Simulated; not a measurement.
# Sr4Hg4, PBE: a self-consistent calculation at fixed positions

Program: an electronic-structure code (development build), plane waves with its own PAW datasets. The cell is strained, with displaced atoms. It was generated, and needn't be a real material.

## Input

Lengths are in Å, energies in eV and positions fractional. Keys for the starting density, mixing and convergence are left out.

```yaml
crystal:
  lattice:
    - [7.779171, 3.921921, -0.040337]
    - [0.003374, 7.837094, -0.021013]
    - [-0.014916, -0.010506, 3.888772]
  atoms:
    - { symbol: Sr, position: [0.267639, 0.145374, 0.461464] }
    - { symbol: Sr, position: [0.220387, 0.633762, 0.450074] }
    - { symbol: Sr, position: [0.742673, 0.35153, 0.493501] }
    - { symbol: Sr, position: [0.728672, 0.849411, 0.36703] }
    - { symbol: Hg, position: [0.99517, 0.986031, 0.915538] }
    - { symbol: Hg, position: [0.981291, 0.501723, 0.961209] }
    - { symbol: Hg, position: [0.528118, 0.247926, 0.903462] }
    - { symbol: Hg, position: [0.46549, 0.778519, 0.042423] }
kpoints:
  mp_grid: { grid: [3, 3, 5], shift: [0.5, 0.0, 0.0] }
magnetization:
  spin_polarized: false
scf:
  occupations: { method: fermi_dirac }
  lower_state_search: "off"
hamiltonian:
  pseudopotentials: { kind: paw }
  xc: pbe
basis:
  ecutwfc: 420
```

## Result

- Free energy: -69433.9627 eV per cell, -8679.2453 eV per atom (its zero depends on the PAW datasets)
- Energy extrapolated to zero smearing: -69433.8885 eV per cell
- Valence electrons: 120
- k-points at the start of the run: 23
- Spin: not polarised

Electrons near each atom are the smooth valence density's integral over a sphere (radii in Å: Sr 1.40, Hg 1.40). The spheres may overlap, only waves up to 11 Å⁻¹ are summed, and the values aren't ionic charges.

| Atom | Electrons |
|---|---|
| Sr 1 | 8.06 |
| Sr 2 | 8.06 |
| Sr 3 | 8.09 |
| Sr 4 | 8.10 |
| Hg 5 | 18.60 |
| Hg 6 | 18.63 |
| Hg 7 | 18.66 |
| Hg 8 | 18.64 |

Long-wave Fourier components of the smooth valence density, as its integral over the cell times exp(-iG·r), in electrons:

| h k l | d, Å | Re | Im |
|---|---|---|---|
| 1 0 0 | 7.777 | -0.32 | 2.14 |
| 1 1 0 | 7.001 | 1.15 | 1.54 |
| 0 1 0 | 6.997 | 2.87 | 1.19 |
| 2 1 0 | 4.326 | -4.85 | 1.65 |
| 1 -1 0 | 4.322 | -10.2 | -4.66 |
| 1 2 0 | 3.918 | 36.8 | -2.86 |
| 2 0 0 | 3.889 | 34.1 | 2.50 |
| 0 0 1 | 3.889 | 32.7 | 7.81 |
| 2 2 0 | 3.501 | 6.21 | 10.3 |
| 0 2 0 | 3.498 | -4.53 | 6.44 |
| 1 0 -1 | 3.489 | 2.96 | -4.23 |
| 1 0 1 | 3.467 | -0.13 | 8.88 |
| 1 1 -1 | 3.412 | 10.4 | -10.3 |
| 0 1 -1 | 3.401 | -11.7 | 3.38 |

This state isn't known to be the ground state.
